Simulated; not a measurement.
# Tb4Mo2Si4B2, a composed functional: a self-consistent calculation at fixed positions

Program: an electronic-structure code (development build), plane waves with its own PAW datasets. The cell is a known structure type with other elements put in, at an estimated volume. It was generated, and needn't be a real material.

## Input

Lengths are in Å, energies in eV and positions fractional. Keys for the starting density, mixing and convergence are left out.

```yaml
crystal:
  lattice:
    - [6.883362, 0.0, 0.0]
    - [0.0, 6.883362, 0.0]
    - [0.0, 0.0, 4.135233]
  atoms:
    - { symbol: Tb, position: [0.17667, 0.67667, 0.5] }
    - { symbol: Tb, position: [0.32333, 0.17667, 0.5] }
    - { symbol: Tb, position: [0.82333, 0.32333, 0.5] }
    - { symbol: Tb, position: [0.67667, 0.82333, 0.5] }
    - { symbol: Mo, position: [0.0, 0.0, 0.0] }
    - { symbol: Mo, position: [0.5, 0.5, 0.0] }
    - { symbol: Si, position: [0.37504, 0.87504, 0.0] }
    - { symbol: Si, position: [0.12496, 0.37504, 0.0] }
    - { symbol: Si, position: [0.62496, 0.12496, 0.0] }
    - { symbol: Si, position: [0.87504, 0.62496, 0.0] }
    - { symbol: B, position: [0.0, 0.0, 0.5] }
    - { symbol: B, position: [0.5, 0.5, 0.5] }
kpoints:
  mp_grid: { grid: [3, 3, 4], shift: [0.5, 0.5, 0.5] }
magnetization:
  spin_polarized: false
scf:
  occupations: { method: cold, width: 0.0353 }
  lower_state_search: "off"
hamiltonian:
  pseudopotentials: { kind: paw }
  xc:
    exchange: { pbe: { weight: 1.0, kappa: 1.256, mu: 0.2496 } }
    correlation: lyp
basis:
  ecutwfc: 420
```

## Result

- Free energy: -52759.6538 eV per cell, -4396.6378 eV per atom (its zero depends on the PAW datasets)
- Energy extrapolated to zero smearing: -52759.6516 eV per cell
- Valence electrons: 126
- k-points at the start of the run: 6
- Spin: not polarised

Electrons near each atom are the smooth valence density's integral over a sphere (radii in Å: Tb 1.40, Mo 1.40, Si 1.40, B 1.15). The spheres may overlap, only waves up to 11 Å⁻¹ are summed, and the values aren't ionic charges.

| Atom | Electrons |
|---|---|
| Tb 1 | 17.08 |
| Tb 2 | 17.08 |
| Tb 3 | 17.08 |
| Tb 4 | 17.08 |
| Mo 5 | 12.92 |
| Mo 6 | 12.92 |
| Si 7 | 3.60 |
| Si 8 | 3.60 |
| Si 9 | 3.60 |
| Si 10 | 3.60 |
| B 11 | 3.14 |
| B 12 | 3.14 |

Long-wave Fourier components of the smooth valence density, as its integral over the cell times exp(-iG·r), in electrons:

| h k l | d, Å | Re | Im |
|---|---|---|---|
| 1 1 0 | 4.867 | 9.43 | 0.00 |
| 1 -1 0 | 4.867 | 9.43 | 0.00 |
| 0 0 1 | 4.135 | -32.6 | 0.00 |
| 0 2 0 | 3.442 | -9.88 | 0.00 |
| 2 0 0 | 3.442 | -9.88 | 0.00 |
| 1 1 1 | 3.151 | 20.1 | 0.00 |
| 1 1 -1 | 3.151 | 20.1 | 0.00 |
| 1 -1 1 | 3.151 | 20.1 | 0.00 |
| 1 -1 -1 | 3.151 | 20.1 | 0.00 |
| 1 2 0 | 3.078 | -30.4 | 0.00 |
| 1 -2 0 | 3.078 | 30.4 | 0.00 |
| 2 1 0 | 3.078 | 30.4 | 0.00 |
| 2 -1 0 | 3.078 | -30.4 | 0.00 |
| 0 2 1 | 2.645 | 36.2 | 0.00 |

A later search on this cell and these settings reached a state 51 meV per atom lower, so the state above isn't the ground state.
